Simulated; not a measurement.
# ZrRb2Cl6, a composed functional: a self-consistent calculation at fixed positions

Program: an electronic-structure code (development build), plane waves with its own PAW datasets. The cell is strained, with displaced atoms. It was generated, and needn't be a real material.

## Input

Lengths are in Å, energies in eV and positions fractional. Keys for the starting density, mixing and convergence are left out.

```yaml
crystal:
  lattice:
    - [-0.10593, 5.349387, 5.338368]
    - [5.157341, 0.135547, 5.096892]
    - [5.294412, 5.244982, -0.001524]
  atoms:
    - { symbol: Zr, position: [0.005807, 0.991029, 0.025594] }
    - { symbol: Rb, position: [0.217958, 0.238352, 0.281692] }
    - { symbol: Rb, position: [0.766338, 0.743705, 0.73911] }
    - { symbol: Cl, position: [0.777623, 0.242579, 0.217004] }
    - { symbol: Cl, position: [0.219967, 0.764049, 0.250075] }
    - { symbol: Cl, position: [0.20563, 0.792744, 0.77589] }
    - { symbol: Cl, position: [0.786725, 0.249691, 0.740253] }
    - { symbol: Cl, position: [0.237469, 0.205902, 0.76558] }
    - { symbol: Cl, position: [0.781919, 0.790323, 0.184208] }
kpoints:
  mp_grid: { grid: [2, 2, 2], shift: [0, 0, 0] }
magnetization:
  spin_polarized: false
scf:
  occupations: { method: fermi_dirac, width: 0.0174 }
hamiltonian:
  pseudopotentials: { kind: paw }
  xc: { exchange: pbe, correlation: pbe, exx: { coeff: 0.421 } }
basis:
  ecutwfc: 420
```

## Result

The hybrid ran on the mesh above. Its free energy and density were then corrected to a 3×3×3 mesh, by adding the change that a PBE run showed between the two meshes.

- Free energy: -17233.7170 eV per cell, -1914.8574 eV per atom (its zero depends on the PAW datasets)
- Valence electrons: 72
- k-points at the start of the run: 8
- Spin: not polarised

Electrons near each atom are the smooth valence density's integral over a sphere (radii in Å: Zr 1.40, Rb 1.40, Cl 1.28). The spheres may overlap, only waves up to 11 Å⁻¹ are summed, and the values aren't ionic charges.

| Atom | Electrons |
|---|---|
| Zr 1 | 10.28 |
| Rb 2 | 7.43 |
| Rb 3 | 7.43 |
| Cl 4 | 6.33 |
| Cl 5 | 6.35 |
| Cl 6 | 6.34 |
| Cl 7 | 6.27 |
| Cl 8 | 6.34 |
| Cl 9 | 6.38 |

Long-wave Fourier components of the smooth valence density, as the integral over the cell of the density times exp(-iG·r), in electrons:

| h k l | d, Å | Re | Im |
|---|---|---|---|
| 1 0 0 | 6.226 | 18.7 | -0.21 |
| 1 1 1 | 6.062 | 13.7 | -1.11 |
| 0 0 1 | 6.061 | 12.3 | -0.64 |
| 0 1 0 | 5.854 | 15.1 | 0.21 |
| 0 1 1 | 5.274 | 7.73 | 1.92 |
| 1 0 1 | 5.225 | 6.91 | 0.26 |
| 1 1 0 | 5.210 | 8.15 | -2.09 |
| 1 0 -1 | 3.796 | 9.51 | 3.18 |
| 2 1 1 | 3.777 | 9.14 | -0.12 |
| 1 1 2 | 3.726 | 8.16 | 0.11 |
| 1 -1 0 | 3.698 | 9.30 | -2.97 |
| 1 2 1 | 3.623 | 9.42 | -0.01 |
| 0 1 -1 | 3.607 | 9.13 | 3.36 |
| 2 1 0 | 3.226 | 4.42 | -0.33 |

This state isn't known to be the ground state.
